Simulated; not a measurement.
# Co6As4Ba, a composed functional: a self-consistent calculation at fixed positions

Program: an electronic-structure code (development build), plane waves with its own PAW datasets. The cell is a known structure type with other elements put in, then strained and with its atoms displaced. It was generated, and needn't be a real material.

## Input

Lengths are in Å, energies in eV and positions fractional. Keys for the starting density, mixing and convergence are left out.

```yaml
crystal:
  lattice:
    - [7.38435, -0.278228, -0.037491]
    - [-3.933128, 6.634033, 0.05806]
    - [-0.019531, 0.02365, 3.689603]
  atoms:
    - { symbol: Co, position: [0.222076, 0.807126, 0.504183] }
    - { symbol: Co, position: [0.609343, 0.801009, 0.489141] }
    - { symbol: Co, position: [0.240817, 0.404522, 0.483222] }
    - { symbol: As, position: [0.811543, 0.186063, 0.536254] }
    - { symbol: As, position: [0.370695, 0.198651, 0.475792] }
    - { symbol: As, position: [0.81587, 0.624455, 0.501757] }
    - { symbol: As, position: [0.348671, 0.670399, 0.064664] }
    - { symbol: Ba, position: [0.995468, 0.977965, 0.050783] }
    - { symbol: Co, position: [0.519621, 0.449676, 0.006483] }
    - { symbol: Co, position: [0.912448, 0.487207, 0.014971] }
    - { symbol: Co, position: [0.528252, 0.055114, 0.00267] }
kpoints:
  mp_grid: { grid: [3, 3, 5], shift: [0.5, 0.0, 0.5] }
magnetization:
  spin_polarized: false
scf:
  occupations: { method: fermi_dirac }
  lower_state_search: "off"
hamiltonian:
  pseudopotentials: { kind: paw }
  xc: { exchange: r2scan, correlation: pbe }
basis:
  ecutwfc: 500
```

## Result

- Free energy: -56203.2230 eV per cell, -5109.3839 eV per atom (its zero depends on the PAW datasets)
- Energy extrapolated to zero smearing: -56203.0461 eV per cell
- Valence electrons: 172
- k-points at the start of the run: 23
- Spin: not polarised

Electrons near each atom are the smooth valence density's integral over a sphere (radii in Å: Co 1.39, As 1.40, Ba 1.40). The spheres may overlap, only waves up to 11 Å⁻¹ are summed, and the values aren't ionic charges.

| Atom | Electrons |
|---|---|
| Co 1 | 16.53 |
| Co 2 | 16.70 |
| Co 3 | 16.70 |
| As 4 | 14.13 |
| As 5 | 14.37 |
| As 6 | 14.36 |
| As 7 | 14.41 |
| Ba 8 | 7.61 |
| Co 9 | 16.64 |
| Co 10 | 16.44 |
| Co 11 | 16.45 |

Long-wave Fourier components of the smooth valence density, as its integral over the cell times exp(-iG·r), in electrons:

| h k l | d, Å | Re | Im |
|---|---|---|---|
| 1 -1 0 | 6.622 | -11.7 | 0.04 |
| 0 1 0 | 6.481 | -17.3 | 6.49 |
| 1 0 0 | 6.210 | -25.2 | -3.97 |
| 1 -2 0 | 3.855 | -12.7 | 11.0 |
| 0 0 1 | 3.689 | -18.7 | -9.19 |
| 2 -1 0 | 3.684 | -8.07 | -11.6 |
| 1 1 0 | 3.611 | -9.71 | 2.70 |
| 2 -2 0 | 3.311 | 2.44 | 1.12 |
| 1 -1 -1 | 3.243 | -16.9 | -8.03 |
| 0 2 0 | 3.240 | 0.27 | -2.08 |
| 0 1 1 | 3.223 | -8.09 | -2.34 |
| 1 -1 1 | 3.203 | -12.8 | -12.6 |
| 0 1 -1 | 3.190 | -15.7 | -9.64 |
| 1 0 -1 | 3.175 | -4.07 | 5.34 |

This state isn't known to be the ground state.
